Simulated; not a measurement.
# Si2ErPd2GaBaGeH, PBE: a self-consistent calculation at fixed positions

Program: an electronic-structure code (development build), plane waves with its own PAW datasets. The cell is a stack of two films. It was generated, and needn't be a real material.

## Input

Lengths are in Å, energies in eV and positions fractional. Keys for the starting density, mixing and convergence are left out.

```yaml
crystal:
  lattice:
    - [6.243573, -0.072389, -0.052667]
    - [1.463303, -4.040323, -0.129319]
    - [-0.062918, 0.22142, 7.704736]
  atoms:
    - { symbol: Si, position: [0.722944, 0.079511, 0.218801] }
    - { symbol: Si, position: [0.324789, 0.291225, 0.32267] }
    - { symbol: Er, position: [0.384856, 0.756593, 0.046614] }
    - { symbol: Pd, position: [0.092132, 0.869226, 0.382643] }
    - { symbol: Pd, position: [0.980569, 0.435381, 0.15733] }
    - { symbol: Ga, position: [0.54111, 0.755402, 0.696541] }
    - { symbol: Ba, position: [0.941476, 0.06106, 0.695168] }
    - { symbol: Ge, position: [0.342162, 0.375291, 0.773872] }
    - { symbol: H, position: [0.763238, 0.623491, 0.818214] }
kpoints:
  mp_grid: { grid: [3, 5, 3], shift: [0.5, 0.5, 0.0] }
magnetization:
  spin_polarized: false
scf:
  occupations: { method: fermi_dirac }
  lower_state_search: "off"
hamiltonian:
  pseudopotentials: { kind: paw }
  xc: pbe
basis:
  ecutwfc: 420
```

## Result

- Free energy: -41347.9751 eV per cell, -4594.2195 eV per atom (its zero depends on the PAW datasets)
- Energy extrapolated to zero smearing: -41347.6414 eV per cell
- Valence electrons: 104
- k-points at the start of the run: 23
- Spin: not polarised

Electrons near each atom are the smooth valence density's integral over a sphere (radii in Å: Si 1.40, Er 1.40, Pd 1.40, Ga 1.40, Ba 1.40, Ge 1.40, H 0.66). The spheres may overlap, only waves up to 11 Å⁻¹ are summed, and the values aren't ionic charges.

| Atom | Electrons |
|---|---|
| Si 1 | 3.17 |
| Si 2 | 3.35 |
| Er 3 | 20.03 |
| Pd 4 | 17.45 |
| Pd 5 | 17.25 |
| Ga 6 | 12.24 |
| Ba 7 | 7.53 |
| Ge 8 | 13.03 |
| H 9 | 0.68 |

Long-wave Fourier components of the smooth valence density, as its integral over the cell times exp(-iG·r), in electrons:

| h k l | d, Å | Re | Im |
|---|---|---|---|
| 0 0 1 | 7.694 | 11.0 | -4.35 |
| 1 0 0 | 5.846 | 1.69 | -23.2 |
| 1 0 1 | 4.665 | -15.7 | -32.1 |
| 1 0 -1 | 4.645 | -10.3 | 20.6 |
| 1 1 0 | 4.039 | 10.7 | -13.3 |
| 0 1 0 | 4.018 | -4.80 | 20.0 |
| 0 0 2 | 3.847 | -15.9 | -13.0 |
| 1 1 -1 | 3.660 | -1.21 | -11.3 |
| 0 1 -1 | 3.649 | -19.1 | 3.09 |
| 1 1 1 | 3.498 | -11.9 | -16.0 |
| 0 1 1 | 3.480 | -11.1 | 1.29 |
| 1 0 2 | 3.220 | 4.86 | 1.30 |
| 1 0 -2 | 3.207 | -11.3 | -12.1 |
| 2 0 0 | 2.923 | 21.6 | 13.5 |

This state isn't known to be the ground state.
